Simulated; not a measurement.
# Hf2Si2Se2, r2SCAN: a self-consistent calculation at fixed positions

Program: an electronic-structure code (development build), plane waves with its own PAW datasets. The cell is a known structure type with other elements put in, at an estimated volume. It was generated, and needn't be a real material.

## Input

Lengths are in Å, energies in eV and positions fractional. Keys for the starting density, mixing and convergence are left out.

```yaml
crystal:
  lattice:
    - [3.500531, 0.0, 0.0]
    - [0.0, 3.500531, 0.0]
    - [0.0, 0.0, 9.280699]
  atoms:
    - { symbol: Hf, position: [0.0, 0.5, 0.217] }
    - { symbol: Hf, position: [0.5, 0.0, 0.783] }
    - { symbol: Si, position: [0.0, 0.0, 0.0] }
    - { symbol: Si, position: [0.5, 0.5, 0.0] }
    - { symbol: Se, position: [0.0, 0.5, 0.645] }
    - { symbol: Se, position: [0.5, 0.0, 0.355] }
kpoints:
  mp_grid: { grid: [5, 5, 2], shift: [0.5, 0.5, 0.0] }
magnetization:
  spin_polarized: false
scf:
  occupations: { method: fermi_dirac }
  lower_state_search: "off"
hamiltonian:
  pseudopotentials: { kind: paw }
  xc: r2scan
basis:
  ecutwfc: 500
```

## Result

- Free energy: -43706.7548 eV per cell, -7284.4591 eV per atom (its zero depends on the PAW datasets)
- Energy extrapolated to zero smearing: -43706.7300 eV per cell
- Valence electrons: 92
- k-points at the start of the run: 12
- Spin: not polarised

Electrons near each atom are the smooth valence density's integral over a sphere (radii in Å: Hf 1.40, Si 1.40, Se 1.40). The spheres may overlap, only waves up to 11 Å⁻¹ are summed, and the values aren't ionic charges.

| Atom | Electrons |
|---|---|
| Hf 1 | 24.04 |
| Hf 2 | 24.04 |
| Si 3 | 3.90 |
| Si 4 | 3.90 |
| Se 5 | 15.16 |
| Se 6 | 15.16 |

Long-wave Fourier components of the smooth valence density, as its integral over the cell times exp(-iG·r), in electrons:

| h k l | d, Å | Re | Im |
|---|---|---|---|
| 0 0 1 | 9.281 | -1.51 | 0.00 |
| 0 0 2 | 4.640 | -41.2 | 0.00 |
| 0 1 1 | 3.275 | 0.00 | 17.6 |
| 0 1 -1 | 3.275 | 0.00 | -17.6 |
| 1 0 1 | 3.275 | 0.00 | -17.6 |
| 1 0 -1 | 3.275 | 0.00 | 17.6 |
| 0 0 3 | 3.094 | 1.84 | 0.00 |
| 0 1 2 | 2.795 | 0.00 | 33.7 |
| 0 1 -2 | 2.795 | 0.00 | -33.7 |
| 1 0 2 | 2.795 | 0.00 | -33.7 |
| 1 0 -2 | 2.795 | 0.00 | 33.7 |
| 1 1 0 | 2.475 | -47.8 | 0.00 |
| 1 -1 0 | 2.475 | -47.8 | 0.00 |
| 1 1 1 | 2.392 | 6.08 | 0.00 |

This state isn't known to be the ground state.
